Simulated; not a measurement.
# Si2Se3S, PBE: a self-consistent calculation at fixed positions

Program: an electronic-structure code (development build), plane waves with its own PAW datasets. The cell is a crystal's, with a point defect. It was generated, and needn't be a real material.

## Input

Lengths are in Å, energies in eV and positions fractional. Keys for the starting density, mixing and convergence are left out.

```yaml
crystal:
  lattice:
    - [-0.031532, 0.009615, 5.941514]
    - [4.731019, -2.982897, 2.939774]
    - [4.727633, 2.926608, -2.991883]
  atoms:
    - { symbol: Si, position: [0.265509, 0.994066, 0.010447] }
    - { symbol: Si, position: [0.731019, 0.001523, 0.977963] }
    - { symbol: Se, position: [0.218698, 0.892654, 0.339752] }
    - { symbol: S, position: [0.80325, 0.085916, 0.668426] }
    - { symbol: Se, position: [0.288765, 0.322934, 0.918939] }
    - { symbol: Se, position: [0.721314, 0.667004, 0.094262] }
kpoints:
  mp_grid: { grid: [4, 4, 4], shift: [0.0, 0.0, 0.0] }
magnetization:
  spin_polarized: false
scf:
  occupations: { method: fermi_dirac }
  lower_state_search: "off"
hamiltonian:
  pseudopotentials: { kind: paw }
  xc: pbe
basis:
  ecutwfc: 420
```

## Result

- Free energy: -18583.4546 eV per cell, -3097.2424 eV per atom (its zero depends on the PAW datasets)
- Energy extrapolated to zero smearing: -18583.4546 eV per cell
- Valence electrons: 62
- k-points at the start of the run: 36
- Spin: not polarised

Electrons near each atom are the smooth valence density's integral over a sphere (radii in Å: Si 1.40, Se 1.40, S 1.32). The spheres may overlap, only waves up to 11 Å⁻¹ are summed, and the values aren't ionic charges.

| Atom | Electrons |
|---|---|
| Si 1 | 3.84 |
| Si 2 | 3.76 |
| Se 3 | 15.11 |
| S 4 | 5.33 |
| Se 5 | 15.23 |
| Se 6 | 15.23 |

Long-wave Fourier components of the smooth valence density, as its integral over the cell times exp(-iG·r), in electrons:

| h k l | d, Å | Re | Im |
|---|---|---|---|
| 1 0 -1 | 5.056 | -6.06 | 5.90 |
| 0 1 0 | 5.044 | 6.50 | 5.93 |
| 1 1 0 | 5.007 | -7.39 | -5.96 |
| 0 0 1 | 4.991 | 18.5 | -8.50 |
| 0 1 1 | 4.729 | 7.86 | -8.87 |
| 1 0 0 | 4.200 | -2.03 | -8.77 |
| 1 1 -1 | 4.186 | -5.56 | 8.57 |
| 1 -1 -1 | 3.166 | 35.5 | -0.37 |
| 1 2 0 | 3.136 | 34.5 | 0.79 |
| 1 0 -2 | 3.133 | -35.1 | 1.04 |
| 1 1 1 | 3.115 | -35.6 | -1.52 |
| 2 1 -1 | 2.971 | 33.4 | 0.47 |
| 0 1 -1 | 2.959 | -28.7 | 0.95 |
| 1 -1 -2 | 2.797 | 6.28 | 6.92 |

This state isn't known to be the ground state.
